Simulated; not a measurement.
# Ca2N, r2SCAN: a self-consistent calculation at fixed positions

Program: an electronic-structure code (development build), plane waves with its own PAW datasets. The cell matches entry 2200084 of the Crystallography Open Database, at 1.035 times its volume per atom.

## Input

Lengths are in Å, energies in eV and positions fractional. Keys for the starting density, mixing and convergence are left out.

```yaml
crystal:
  lattice:
    - [1.834659, 3.177722, 0.0]
    - [-1.834659, 3.177722, 0.0]
    - [-1.834659, 1.059237, 6.39761]
  atoms:
    - { symbol: Ca, position: [0.26631, 0.46738, 0.79893] }
    - { symbol: Ca, position: [0.73369, 0.53262, 0.20107] }
    - { symbol: "N", position: [0.0, 0.0, 0.9999] }
kpoints:
  mp_grid: { grid: [6, 6, 3], shift: [0.0, 0.0, 0.0] }
magnetization:
  spin_polarized: false
scf:
  occupations: { method: fermi_dirac }
  lower_state_search: "off"
hamiltonian:
  pseudopotentials: { kind: paw }
  xc: r2scan
basis:
  ecutwfc: 500
```

## Result

- Free energy: -4030.8057 eV per cell, -1343.6019 eV per atom (its zero depends on the PAW datasets)
- Energy extrapolated to zero smearing: -4030.7955 eV per cell
- Valence electrons: 25
- k-points at the start of the run: 34
- Spin: not polarised

Electrons near each atom are the smooth valence density's integral over a sphere (radii in Å: Ca 1.40, N 1.02). The spheres may overlap, only waves up to 11 Å⁻¹ are summed, and the values aren't ionic charges.

| Atom | Electrons |
|---|---|
| Ca 1 | 8.51 |
| Ca 2 | 8.50 |
| N 3 | 4.74 |

Long-wave Fourier components of the smooth valence density, as its integral over the cell times exp(-iG·r), in electrons:

| h k l | d, Å | Re | Im |
|---|---|---|---|
| 0 0 1 | 6.398 | 10.0 | 0.00 |
| 0 0 2 | 3.199 | -5.73 | 0.00 |
| 1 1 0 | 3.135 | 2.58 | 0.00 |
| 1 0 0 | 3.135 | 2.58 | 0.00 |
| 0 1 1 | 3.135 | 2.58 | 0.00 |
| 0 1 0 | 3.017 | -7.49 | 0.00 |
| 1 1 1 | 3.017 | -7.49 | 0.00 |
| 1 0 -1 | 3.017 | -7.49 | 0.00 |
| 1 1 -1 | 2.649 | 12.4 | 0.00 |
| 1 0 1 | 2.649 | 12.4 | 0.00 |
| 0 1 2 | 2.649 | 12.4 | 0.00 |
| 0 1 -1 | 2.448 | -1.83 | 0.00 |
| 1 1 2 | 2.448 | -1.83 | 0.00 |
| 1 0 -2 | 2.448 | -1.83 | 0.00 |

This state isn't known to be the ground state.
